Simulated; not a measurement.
# Nb3Si6B, PBE: a self-consistent calculation at fixed positions

Program: an electronic-structure code (development build), plane waves with its own PAW datasets. The cell is a crystal's, with a point defect. It was generated, and needn't be a real material.

## Input

Lengths are in Å, energies in eV and positions fractional. Keys for the starting density, mixing and convergence are left out.

```yaml
crystal:
  lattice:
    - [4.787018, -0.029704, -0.166203]
    - [-2.419234, 4.166735, 0.016717]
    - [-0.227352, -0.104856, 6.561378]
  atoms:
    - { symbol: Nb, position: [0.48679, 0.987926, 0.506211] }
    - { symbol: Nb, position: [0.495408, 0.511098, 0.833799] }
    - { symbol: Nb, position: [0.021378, 0.496853, 0.153227] }
    - { symbol: Si, position: [0.154168, 0.323578, 0.496771] }
    - { symbol: Si, position: [0.835862, 0.1452, 0.854055] }
    - { symbol: Si, position: [0.667452, 0.854174, 0.16388] }
    - { symbol: Si, position: [0.811875, 0.645955, 0.501612] }
    - { symbol: Si, position: [0.151227, 0.839308, 0.83782] }
    - { symbol: Si, position: [0.317118, 0.172158, 0.162871] }
    - { symbol: B, position: [0.544745, 0.03176, 0.002945] }
kpoints:
  mp_grid: { grid: [5, 4, 3], shift: [0.5, 0.5, 0.0] }
magnetization:
  spin_polarized: false
scf:
  occupations: { method: gaussian, width: 0.1708 }
  lower_state_search: "off"
hamiltonian:
  pseudopotentials: { kind: paw }
  xc: pbe
basis:
  ecutwfc: 420
```

## Result

- Free energy: -17625.0694 eV per cell, -1762.5069 eV per atom (its zero depends on the PAW datasets)
- Energy extrapolated to zero smearing: -17625.0498 eV per cell
- Valence electrons: 66
- k-points at the start of the run: 30
- Spin: not polarised

Electrons near each atom are the smooth valence density's integral over a sphere (radii in Å: Nb 1.40, Si 1.40, B 1.15). The spheres may overlap, only waves up to 11 Å⁻¹ are summed, and the values aren't ionic charges.

| Atom | Electrons |
|---|---|
| Nb 1 | 11.63 |
| Nb 2 | 11.71 |
| Nb 3 | 11.81 |
| Si 4 | 3.65 |
| Si 5 | 4.54 |
| Si 6 | 4.44 |
| Si 7 | 3.56 |
| Si 8 | 4.06 |
| Si 9 | 3.99 |
| B 10 | 4.23 |

Long-wave Fourier components of the smooth valence density, as its integral over the cell times exp(-iG·r), in electrons:

| h k l | d, Å | Re | Im |
|---|---|---|---|
| 0 0 1 | 6.547 | 3.88 | 0.66 |
| 1 -1 0 | 4.166 | -8.59 | 2.81 |
| 0 1 0 | 4.150 | -4.57 | 0.44 |
| 1 0 0 | 4.116 | -8.74 | -1.42 |
| 1 0 -1 | 3.611 | 6.39 | 11.7 |
| 1 -1 -1 | 3.588 | 3.63 | -9.30 |
| 0 1 -1 | 3.558 | -10.3 | -0.75 |
| 0 1 1 | 3.454 | -12.0 | -0.79 |
| 1 -1 1 | 3.446 | 4.83 | 12.2 |
| 1 0 1 | 3.371 | 4.63 | -10.3 |
| 0 0 2 | 3.273 | 3.36 | -1.05 |
| 1 0 -2 | 2.663 | -4.84 | 9.24 |
| 1 -1 -2 | 2.631 | -7.77 | -10.2 |
| 0 1 -2 | 2.612 | 10.9 | -0.16 |

This state isn't known to be the ground state.
